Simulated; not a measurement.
# Si2LaPt2, a composed functional: a self-consistent calculation at fixed positions

Program: an electronic-structure code (development build), plane waves with its own PAW datasets. The cell is a known structure type with other elements put in, at an estimated volume. It was generated, and needn't be a real material.

## Input

Lengths are in Å, energies in eV and positions fractional. Keys for the starting density, mixing and convergence are left out.

```yaml
crystal:
  lattice:
    - [0.0, 4.166826, 0.0]
    - [4.166826, 0.0, 0.0]
    - [2.083413, 2.083413, -5.056265]
  atoms:
    - { symbol: Si, position: [0.37, 0.37, 0.26] }
    - { symbol: Si, position: [0.63, 0.63, 0.74] }
    - { symbol: La, position: [0.0, 0.0, 0.0] }
    - { symbol: Pt, position: [0.75, 0.25, 0.5] }
    - { symbol: Pt, position: [0.25, 0.75, 0.5] }
kpoints:
  mp_grid: { grid: [5, 5, 4], shift: [0.0, 0.0, 0.5] }
magnetization:
  spin_polarized: false
scf:
  occupations: { method: gaussian, width: 0.103 }
  lower_state_search: "off"
hamiltonian:
  pseudopotentials: { kind: paw }
  xc: { exchange: { slater: 0.42, pbe: 0.58 }, correlation: pbe }
basis:
  ecutwfc: 420
```

## Result

- Free energy: -32127.9748 eV per cell, -6425.5950 eV per atom (its zero depends on the PAW datasets)
- Energy extrapolated to zero smearing: -32127.9705 eV per cell
- Valence electrons: 55
- k-points at the start of the run: 30
- Spin: not polarised

Electrons near each atom are the smooth valence density's integral over a sphere (radii in Å: Si 1.40, La 1.40, Pt 1.40). The spheres may overlap, only waves up to 11 Å⁻¹ are summed, and the values aren't ionic charges.

| Atom | Electrons |
|---|---|
| Si 1 | 3.86 |
| Si 2 | 3.86 |
| La 3 | 8.27 |
| Pt 4 | 17.31 |
| Pt 5 | 17.31 |

Long-wave Fourier components of the smooth valence density, as its integral over the cell times exp(-iG·r), in electrons:

| h k l | d, Å | Re | Im |
|---|---|---|---|
| 0 0 1 | 5.056 | -22.6 | 0.00 |
| 0 1 0 | 3.853 | 3.21 | 0.00 |
| 0 1 1 | 3.853 | 3.21 | 0.00 |
| 1 0 0 | 3.853 | 3.21 | 0.00 |
| 1 0 1 | 3.853 | 3.21 | 0.00 |
| 1 1 1 | 2.946 | -15.5 | 0.00 |
| 1 -1 0 | 2.946 | -15.5 | 0.00 |
| 0 1 2 | 2.621 | 4.06 | 0.00 |
| 0 1 -1 | 2.621 | 4.06 | 0.00 |
| 1 0 2 | 2.621 | 4.06 | 0.00 |
| 1 0 -1 | 2.621 | 4.06 | 0.00 |
| 1 1 0 | 2.546 | 20.9 | 0.00 |
| 1 1 2 | 2.546 | 20.9 | 0.00 |
| 1 -1 1 | 2.546 | 20.9 | 0.00 |

This state isn't known to be the ground state.
